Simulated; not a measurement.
# Au, PBE: a self-consistent calculation at fixed positions

Program: an electronic-structure code (development build), plane waves with its own PAW datasets. The cell is a known structure type with other elements put in, at an estimated volume. It was generated, and needn't be a real material.

## Input

Lengths are in Å, energies in eV and positions fractional. Keys for the starting density, mixing and convergence are left out.

```yaml
crystal:
  lattice:
    - [0.0, 2.148416, 2.148416]
    - [2.148416, 0.0, 2.148416]
    - [2.148416, 2.148416, 0.0]
  atoms:
    - { symbol: Au, position: [0.0, 0.0, 0.0] }
kpoints:
  mp_grid: { grid: [7, 7, 7], shift: [0.0, 0.0, 0.0] }
magnetization:
  spin_polarized: false
scf:
  occupations: { method: fermi_dirac }
  lower_state_search: "off"
hamiltonian:
  pseudopotentials: { kind: paw }
  xc: pbe
basis:
  ecutwfc: 420
```

## Result

- Free energy: -13149.3102 eV per cell, -13149.3102 eV per atom (its zero depends on the PAW datasets)
- Energy extrapolated to zero smearing: -13149.3089 eV per cell
- Valence electrons: 19
- k-points at the start of the run: 20
- Spin: not polarised

Electrons near each atom are the smooth valence density's integral over a sphere (radii in Å: Au 1.40). The spheres may overlap, only waves up to 11 Å⁻¹ are summed, and the values aren't ionic charges.

| Atom | Electrons |
|---|---|
| Au 1 | 17.68 |

Long-wave Fourier components of the smooth valence density, as its integral over the cell times exp(-iG·r), in electrons:

| h k l | d, Å | Re | Im |
|---|---|---|---|
| 0 0 1 | 2.481 | 9.61 | 0.00 |
| 0 1 0 | 2.481 | 9.61 | 0.00 |
| 1 0 0 | 2.481 | 9.61 | 0.00 |
| 1 1 1 | 2.481 | 9.61 | 0.00 |
| 0 1 1 | 2.148 | 7.93 | 0.00 |
| 1 0 1 | 2.148 | 7.93 | 0.00 |
| 1 1 0 | 2.148 | 7.93 | 0.00 |
| 0 1 -1 | 1.519 | 3.94 | 0.00 |
| 1 0 -1 | 1.519 | 3.94 | 0.00 |
| 1 1 2 | 1.519 | 3.94 | 0.00 |
| 1 2 1 | 1.519 | 3.94 | 0.00 |
| 1 -1 0 | 1.519 | 3.94 | 0.00 |
| 2 1 1 | 1.519 | 3.94 | 0.00 |
| 0 1 2 | 1.296 | 2.35 | 0.00 |

This state isn't known to be the ground state.
